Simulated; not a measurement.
# Rh2P, r2SCAN: a self-consistent calculation at fixed positions

Program: an electronic-structure code (development build), plane waves with its own PAW datasets. The cell is strained, with displaced atoms. It was generated, and needn't be a real material.

## Input

Lengths are in Å, energies in eV and positions fractional. Keys for the starting density, mixing and convergence are left out.

```yaml
crystal:
  lattice:
    - [-0.003437, 2.800211, 2.798759]
    - [2.763404, 0.021622, 2.7737]
    - [2.772799, 2.784548, 0.012226]
  atoms:
    - { symbol: Rh, position: [0.254876, 0.262712, 0.278641] }
    - { symbol: Rh, position: [0.652126, 0.760627, 0.830614] }
    - { symbol: P, position: [0.999608, 0.998236, 0.989208] }
kpoints:
  mp_grid: { grid: [6, 6, 6], shift: [0.5, 0.0, 0.0] }
magnetization:
  spin_polarized: false
scf:
  occupations: { method: fermi_dirac }
  lower_state_search: "off"
hamiltonian:
  pseudopotentials: { kind: paw }
  xc: r2scan
basis:
  ecutwfc: 500
```

## Result

- Free energy: -13591.2994 eV per cell, -4530.4331 eV per atom (its zero depends on the PAW datasets)
- Energy extrapolated to zero smearing: -13591.2808 eV per cell
- Valence electrons: 39
- k-points at the start of the run: 108
- Spin: not polarised

Electrons near each atom are the smooth valence density's integral over a sphere (radii in Å: Rh 1.40, P 1.39). The spheres may overlap, only waves up to 11 Å⁻¹ are summed, and the values aren't ionic charges.

| Atom | Electrons |
|---|---|
| Rh 1 | 16.67 |
| Rh 2 | 16.74 |
| P 3 | 5.61 |

Long-wave Fourier components of the smooth valence density, as the integral over the cell of the density times exp(-iG·r), in electrons:

| h k l | d, Å | Re | Im |
|---|---|---|---|
| 1 0 0 | 3.224 | -4.95 | -2.10 |
| 1 1 1 | 3.218 | 5.73 | -0.32 |
| 0 0 1 | 3.200 | 5.42 | -1.11 |
| 0 1 0 | 3.185 | 1.81 | 0.04 |
| 1 0 1 | 2.781 | -18.3 | 1.10 |
| 1 1 0 | 2.780 | -17.0 | -4.14 |
| 0 1 1 | 2.770 | -16.6 | 8.17 |
| 2 1 1 | 1.980 | 11.7 | 1.97 |
| 1 0 -1 | 1.967 | 9.45 | 6.77 |
| 1 1 2 | 1.965 | 11.9 | -5.80 |
| 1 -1 0 | 1.960 | 11.7 | 4.37 |
| 1 2 1 | 1.958 | 12.7 | -2.47 |
| 0 1 -1 | 1.953 | 12.5 | 3.36 |
| 2 1 0 | 1.684 | 5.03 | 2.85 |

This state isn't known to be the ground state.
